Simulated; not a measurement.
# Li4Cu4O12, PBE +U: a self-consistent calculation at fixed positions

Program: an electronic-structure code (development build), plane waves with its own PAW datasets. The cell is a known structure type with other elements put in, at an estimated volume. It was generated, and needn't be a real material.

## Input

Lengths are in Å, energies in eV and positions fractional. Keys for the starting density, mixing and convergence are left out.

```yaml
crystal:
  lattice:
    - [5.13494478, 0.0, 0.0]
    - [-5.13494577, 8.89399307, 0.0]
    - [-2.56747288, 1.48233251, 4.47835759]
  atoms:
    - { symbol: Li, position: [0.25, 0.375, 0.75] }
    - { symbol: Li, position: [0.25, 0.875, 0.75] }
    - { symbol: Li, position: [0.75, 0.125, 0.25] }
    - { symbol: Li, position: [0.75, 0.625, 0.25] }
    - { symbol: Cu, position: [0.0, 0.0, 0.0] }
    - { symbol: Cu, position: [0.0, 0.5, 0.0] }
    - { symbol: Cu, position: [0.5, 0.25, 0.5] }
    - { symbol: Cu, position: [0.5, 0.75, 0.5] }
    - { symbol: O, position: [0.1431, 0.125, 0.2499] }
    - { symbol: O, position: [0.1431, 0.625, 0.2499] }
    - { symbol: O, position: [0.75, 0.3216, 0.2499] }
    - { symbol: O, position: [0.75, 0.8216, 0.2499] }
    - { symbol: O, position: [0.3568, 0.42845, 0.2499] }
    - { symbol: O, position: [0.3568, 0.92845, 0.2499] }
    - { symbol: O, position: [0.8569, 0.375, 0.7501] }
    - { symbol: O, position: [0.8569, 0.875, 0.7501] }
    - { symbol: O, position: [0.25, 0.1784, 0.7501] }
    - { symbol: O, position: [0.25, 0.6784, 0.7501] }
    - { symbol: O, position: [0.6432, 0.07155, 0.7501] }
    - { symbol: O, position: [0.6432, 0.57155, 0.7501] }
kpoints:
  mp_grid: { grid: [4, 2, 4], shift: [0.0, 0.5, 0.5] }
magnetization:
  spin_polarized: true
scf:
  occupations: { method: cold, width: 0.2194 }
hamiltonian:
  pseudopotentials: { kind: paw }
  xc: pbe
  hubbard:
    projectors: all-electron-ortho-atomic
    sites: [{ species: Cu, l: d, u_eff: 2.45 }]
total_charge: -1
basis:
  ecutwfc: 420
```

## Result

- Free energy: -34098.7832 eV per cell, -1704.9392 eV per atom (its zero depends on the PAW datasets)
- Energy extrapolated to zero smearing: -34098.7867 eV per cell
- Valence electrons: 161
- k-points at the start of the run: 16
- Spin: collinear
- Total spin moment of the cell: about 6.6 μB

Electrons near each atom are the smooth valence density's integral over a sphere (radii in Å: Li 1.40, Cu 1.40, O 0.95). The spheres may overlap, only waves up to 11 Å⁻¹ are summed, and the values aren't ionic charges. The spin moments are the program's own, from other spheres that don't overlap.

| Atom | Electrons | Spin moment, μB |
|---|---|---|
| Li 1 | 3.13 | 0.00 |
| Li 2 | 3.13 | 0.00 |
| Li 3 | 3.13 | 0.00 |
| Li 4 | 3.13 | 0.00 |
| Cu 5 | 19.59 | 0.21 |
| Cu 6 | 19.59 | 0.21 |
| Cu 7 | 19.58 | 0.21 |
| Cu 8 | 19.58 | 0.21 |
| O 9 | 5.50 | 0.45 |
| O 10 | 5.50 | 0.45 |
| O 11 | 5.50 | 0.42 |
| O 12 | 5.50 | 0.42 |
| O 13 | 5.50 | 0.42 |
| O 14 | 5.50 | 0.42 |
| O 15 | 5.50 | 0.45 |
| O 16 | 5.50 | 0.45 |
| O 17 | 5.50 | 0.42 |
| O 18 | 5.50 | 0.42 |
| O 19 | 5.50 | 0.42 |
| O 20 | 5.50 | 0.42 |

Long-wave Fourier components of the smooth valence density, as its integral over the cell times exp(-iG·r), in electrons:

| h k l | d, Å | Re | Im |
|---|---|---|---|
| 0 0 1 | 4.478 | 0.04 | 0.00 |
| 0 2 1 | 3.708 | 65.0 | 0.00 |
| 1 -2 0 | 3.708 | 65.0 | 0.00 |
| 1 0 -1 | 3.708 | 65.0 | 0.00 |
| 0 2 -1 | 2.680 | 52.2 | 0.00 |
| 1 -2 -2 | 2.680 | 52.2 | 0.00 |
| 1 0 1 | 2.680 | 52.2 | 0.00 |
| 1 -4 -1 | 2.567 | 38.8 | 0.00 |
| 1 2 0 | 2.567 | 38.8 | 0.00 |
| 2 -2 -1 | 2.567 | 38.8 | 0.00 |
| 0 0 2 | 2.239 | 1.54 | 0.00 |
| 1 -4 -2 | 2.227 | 30.1 | 0.00 |
| 1 -4 0 | 2.227 | -30.1 | 0.00 |
| 1 2 1 | 2.227 | -30.1 | 0.00 |

This state isn't known to be the ground state.
